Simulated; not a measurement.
# Ba2Rh2In8, r2SCAN: a self-consistent calculation at fixed positions

Program: an electronic-structure code (development build), plane waves with its own PAW datasets. The cell is a known structure type with other elements put in, at an estimated volume. It was generated, and needn't be a real material.

## Input

Lengths are in Å, energies in eV and positions fractional. Keys for the starting density, mixing and convergence are left out.

```yaml
crystal:
  lattice:
    - [8.690975, 0.0, 0.0]
    - [0.0, 4.420711, 0.0]
    - [0.0, 0.0, 7.951206]
  atoms:
    - { symbol: Ba, position: [0.25, 0.0, 0.60801] }
    - { symbol: Ba, position: [0.75, 0.0, 0.39199] }
    - { symbol: Rh, position: [0.25, 0.0, 0.18371] }
    - { symbol: Rh, position: [0.75, 0.0, 0.81629] }
    - { symbol: In, position: [0.06853, 0.5, 0.2991] }
    - { symbol: In, position: [0.43147, 0.5, 0.2991] }
    - { symbol: In, position: [0.56853, 0.5, 0.7009] }
    - { symbol: In, position: [0.93147, 0.5, 0.7009] }
    - { symbol: In, position: [0.25, 0.5, 0.94534] }
    - { symbol: In, position: [0.75, 0.5, 0.05466] }
    - { symbol: In, position: [0.0, 0.0, 0.0] }
    - { symbol: In, position: [0.5, 0.0, 0.0] }
kpoints:
  mp_grid: { grid: [2, 4, 3], shift: [0.0, 0.0, 0.5] }
magnetization:
  spin_polarized: false
scf:
  occupations: { method: fermi_dirac }
  lower_state_search: "off"
hamiltonian:
  pseudopotentials: { kind: paw }
  xc: r2scan
basis:
  ecutwfc: 500
```

## Result

- Free energy: -69660.4180 eV per cell, -5805.0348 eV per atom (its zero depends on the PAW datasets)
- Energy extrapolated to zero smearing: -69660.3341 eV per cell
- Valence electrons: 158
- k-points at the start of the run: 12
- Spin: not polarised

Electrons near each atom are the smooth valence density's integral over a sphere (radii in Å: Ba 1.40, Rh 1.40, In 1.40). The spheres may overlap, only waves up to 11 Å⁻¹ are summed, and the values aren't ionic charges.

| Atom | Electrons |
|---|---|
| Ba 1 | 7.39 |
| Ba 2 | 7.39 |
| Rh 3 | 16.30 |
| Rh 4 | 16.30 |
| In 5 | 11.45 |
| In 6 | 11.45 |
| In 7 | 11.45 |
| In 8 | 11.45 |
| In 9 | 11.49 |
| In 10 | 11.49 |
| In 11 | 11.56 |
| In 12 | 11.56 |

Long-wave Fourier components of the smooth valence density, as its integral over the cell times exp(-iG·r), in electrons:

| h k l | d, Å | Re | Im |
|---|---|---|---|
| 0 0 1 | 7.951 | 31.5 | 0.00 |
| 1 0 1 | 5.867 | -28.6 | 0.00 |
| 1 0 -1 | 5.867 | 28.6 | 0.00 |
| 0 1 0 | 4.421 | -0.53 | 0.00 |
| 2 0 0 | 4.346 | -13.1 | 0.00 |
| 0 0 2 | 3.976 | -12.9 | 0.00 |
| 0 1 1 | 3.864 | 14.9 | 0.00 |
| 0 1 -1 | 3.864 | 14.9 | 0.00 |
| 2 0 1 | 3.813 | -8.92 | 0.00 |
| 2 0 -1 | 3.813 | -8.92 | 0.00 |
| 1 0 2 | 3.615 | -7.43 | 0.00 |
| 1 0 -2 | 3.615 | 7.43 | 0.00 |
| 1 1 1 | 3.530 | -8.99 | 0.00 |
| 1 1 -1 | 3.530 | 8.99 | 0.00 |

This state isn't known to be the ground state.
